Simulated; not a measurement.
# PbTiO3, HSE06: a self-consistent calculation at fixed positions

Program: an electronic-structure code (development build), plane waves with its own PAW datasets. The cell matches entry 2107530 of the Crystallography Open Database, at 1.049 times its volume per atom.

## Input

Lengths are in Å, energies in eV and positions fractional. Keys for the starting density, mixing and convergence are left out.

```yaml
crystal:
  lattice:
    - [4.02808377, 0.0, 0.0]
    - [0.0, 4.02808377, 0.0]
    - [0.0, 0.0, 4.02808377]
  atoms:
    - { symbol: Pb, position: [0.0, 0.0, 0.0] }
    - { symbol: Ti, position: [0.5, 0.5, 0.5] }
    - { symbol: O, position: [0.0, 0.5, 0.5] }
    - { symbol: O, position: [0.5, 0.0, 0.5] }
    - { symbol: O, position: [0.5, 0.5, 0.0] }
kpoints:
  mp_grid: { grid: [2, 2, 2], shift: [0, 0, 0] }
magnetization:
  spin_polarized: false
scf:
  occupations: { method: fermi_dirac, width: 0.0566 }
hamiltonian:
  pseudopotentials: { kind: paw }
  xc: hse06
basis:
  ecutwfc: 420
```

## Result

The hybrid ran on the mesh above. Its free energy and density were then corrected to a 5×5×5 mesh, by adding the change that a PBE run showed between the two meshes.

- Free energy: -16114.6036 eV per cell, -3222.9207 eV per atom (its zero depends on the PAW datasets)
- Valence electrons: 44
- k-points at the start of the run: 4
- Spin: not polarised

Electrons near each atom are the smooth valence density's integral over a sphere (radii in Å: Pb 1.40, Ti 1.40, O 0.95). The spheres may overlap, only waves up to 11 Å⁻¹ are summed, and the values aren't ionic charges.

| Atom | Electrons |
|---|---|
| Pb 1 | 11.71 |
| Ti 2 | 11.43 |
| O 3 | 5.69 |
| O 4 | 5.69 |
| O 5 | 5.69 |

Long-wave Fourier components of the smooth valence density, as its integral over the cell times exp(-iG·r), in electrons:

| h k l | d, Å | Re | Im |
|---|---|---|---|
| 0 0 1 | 4.028 | -4.31 | 0.00 |
| 0 1 0 | 4.028 | -4.31 | 0.00 |
| 1 0 0 | 4.028 | -4.31 | 0.00 |
| 0 1 1 | 2.848 | 9.43 | 0.00 |
| 0 1 -1 | 2.848 | 9.43 | 0.00 |
| 1 0 1 | 2.848 | 9.43 | 0.00 |
| 1 0 -1 | 2.848 | 9.43 | 0.00 |
| 1 1 0 | 2.848 | 9.43 | 0.00 |
| 1 -1 0 | 2.848 | 9.43 | 0.00 |
| 1 1 1 | 2.326 | 10.9 | 0.00 |
| 1 1 -1 | 2.326 | 10.9 | 0.00 |
| 1 -1 1 | 2.326 | 10.9 | 0.00 |
| 1 -1 -1 | 2.326 | 10.9 | 0.00 |
| 0 0 2 | 2.014 | 18.3 | 0.00 |

This state isn't known to be the ground state.
